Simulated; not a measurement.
# Cl6P2CuW, PBE: a self-consistent calculation at fixed positions

Program: an electronic-structure code (development build), plane waves with its own PAW datasets. The cell is a known structure type with other elements put in, then strained and with its atoms displaced. It was generated, and needn't be a real material.

## Input

Lengths are in Å, energies in eV and positions fractional. Keys for the starting density, mixing and convergence are left out.

```yaml
crystal:
  lattice:
    - [-0.021344, 6.506815, 0.011762]
    - [6.510018, -0.021344, -0.035311]
    - [3.271707, 3.233619, -5.053923]
  atoms:
    - { symbol: Cl, position: [0.218263, 0.226626, 0.555546] }
    - { symbol: Cl, position: [0.774771, 0.779834, 0.436453] }
    - { symbol: P, position: [0.741287, 0.243389, 0.515167] }
    - { symbol: P, position: [0.239185, 0.754287, 0.5056] }
    - { symbol: Cl, position: [0.281492, 0.203549, 0.013151] }
    - { symbol: Cl, position: [0.225804, 0.71282, 0.991586] }
    - { symbol: Cl, position: [0.720262, 0.796895, 0.991549] }
    - { symbol: Cl, position: [0.783749, 0.294069, 0.002391] }
    - { symbol: Cu, position: [0.493507, 0.49874, 0.010377] }
    - { symbol: W, position: [0.998696, 0.001542, 0.012443] }
kpoints:
  mp_grid: { grid: [4, 4, 4], shift: [0.0, 0.0, 0.5] }
magnetization:
  spin_polarized: false
scf:
  occupations: { method: fermi_dirac }
  lower_state_search: "off"
hamiltonian:
  pseudopotentials: { kind: paw }
  xc: pbe
basis:
  ecutwfc: 420
```

## Result

- Free energy: -24994.9749 eV per cell, -2499.4975 eV per atom (its zero depends on the PAW datasets)
- Energy extrapolated to zero smearing: -24994.7996 eV per cell
- Valence electrons: 85
- k-points at the start of the run: 32
- Spin: not polarised

Electrons near each atom are the smooth valence density's integral over a sphere (radii in Å: Cl 1.28, P 1.39, Cu 1.40, W 1.40). The spheres may overlap, only waves up to 11 Å⁻¹ are summed, and the values aren't ionic charges.

| Atom | Electrons |
|---|---|
| Cl 1 | 6.24 |
| Cl 2 | 6.35 |
| P 3 | 3.72 |
| P 4 | 3.72 |
| Cl 5 | 6.33 |
| Cl 6 | 6.28 |
| Cl 7 | 6.29 |
| Cl 8 | 6.28 |
| Cu 9 | 18.51 |
| W 10 | 12.81 |

Long-wave Fourier components of the smooth valence density, as its integral over the cell times exp(-iG·r), in electrons:

| h k l | d, Å | Re | Im |
|---|---|---|---|
| 0 1 1 | 5.496 | -4.51 | 0.03 |
| 1 0 0 | 5.476 | -4.15 | -0.62 |
| 1 0 1 | 5.458 | -4.66 | -0.19 |
| 0 1 0 | 5.442 | -3.57 | -0.22 |
| 0 0 1 | 5.042 | 32.4 | -1.72 |
| 1 -1 0 | 4.617 | 29.8 | 0.90 |
| 1 1 1 | 4.587 | 29.8 | -0.92 |
| 1 -1 -1 | 3.422 | 19.4 | 3.01 |
| 1 1 2 | 3.402 | 19.1 | -3.01 |
| 1 -1 1 | 3.388 | 18.9 | -1.75 |
| 1 1 0 | 3.384 | 19.3 | 0.70 |
| 0 2 1 | 3.255 | 21.0 | -1.57 |
| 2 0 1 | 3.253 | 20.3 | 0.96 |
| 0 1 2 | 3.000 | -12.3 | 0.38 |

This state isn't known to be the ground state.
